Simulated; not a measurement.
# Be2Cl4, a composed functional: a self-consistent calculation at fixed positions

Program: an electronic-structure code (development build), plane waves with its own PAW datasets. The cell is a known structure type with other elements put in, then strained and with its atoms displaced. It was generated, and needn't be a real material.

## Input

Lengths are in Å, energies in eV and positions fractional. Keys for the starting density, mixing and convergence are left out.

```yaml
crystal:
  lattice:
    - [6.464612, -0.010868, 0.012373]
    - [-0.009778, 5.886281, -0.012381]
    - [0.006503, -0.007233, 3.414972]
  atoms:
    - { symbol: Be, position: [0.020959, 0.996875, 0.03026] }
    - { symbol: Be, position: [0.481961, 0.500699, 0.547641] }
    - { symbol: Cl, position: [0.343563, 0.278252, 0.027613] }
    - { symbol: Cl, position: [0.668857, 0.730146, 0.952996] }
    - { symbol: Cl, position: [0.863597, 0.231036, 0.484762] }
    - { symbol: Cl, position: [0.160638, 0.771441, 0.562299] }
kpoints:
  mp_grid: { grid: [3, 3, 5], shift: [0.5, 0.0, 0.5] }
magnetization:
  spin_polarized: false
scf:
  occupations: { method: fermi_dirac }
  lower_state_search: "off"
hamiltonian:
  pseudopotentials: { kind: paw }
  xc: { exchange: r2scan, correlation: pbe }
basis:
  ecutwfc: 500
```

## Result

- Free energy: -4527.7476 eV per cell, -754.6246 eV per atom (its zero depends on the PAW datasets)
- Energy extrapolated to zero smearing: -4527.7476 eV per cell
- Valence electrons: 32
- k-points at the start of the run: 23
- Spin: not polarised

Electrons near each atom are the smooth valence density's integral over a sphere (radii in Å: Be 1.31, Cl 1.28). The spheres may overlap, only waves up to 11 Å⁻¹ are summed, and the values aren't ionic charges.

| Atom | Electrons |
|---|---|
| Be 1 | 1.23 |
| Be 2 | 1.22 |
| Cl 3 | 6.23 |
| Cl 4 | 6.21 |
| Cl 5 | 6.21 |
| Cl 6 | 6.23 |

Long-wave Fourier components of the smooth valence density, as its integral over the cell times exp(-iG·r), in electrons:

| h k l | d, Å | Re | Im |
|---|---|---|---|
| 1 0 0 | 6.465 | 0.88 | -0.52 |
| 0 1 0 | 5.886 | -0.27 | 0.07 |
| 1 -1 0 | 4.359 | 3.52 | 0.44 |
| 1 1 0 | 4.345 | 2.53 | -0.30 |
| 0 0 1 | 3.415 | 0.11 | 1.77 |
| 2 0 0 | 3.232 | -4.81 | 0.58 |
| 1 0 1 | 3.024 | -7.15 | 0.30 |
| 1 0 -1 | 3.015 | -7.14 | 0.02 |
| 0 1 -1 | 2.959 | 1.83 | 0.23 |
| 0 1 1 | 2.948 | -4.68 | 0.14 |
| 0 2 0 | 2.943 | -12.4 | 0.44 |
| 2 -1 0 | 2.837 | -11.6 | 1.05 |
| 2 1 0 | 2.829 | 11.9 | -1.73 |
| 1 -1 1 | 2.696 | 9.72 | -0.85 |

This state isn't known to be the ground state.
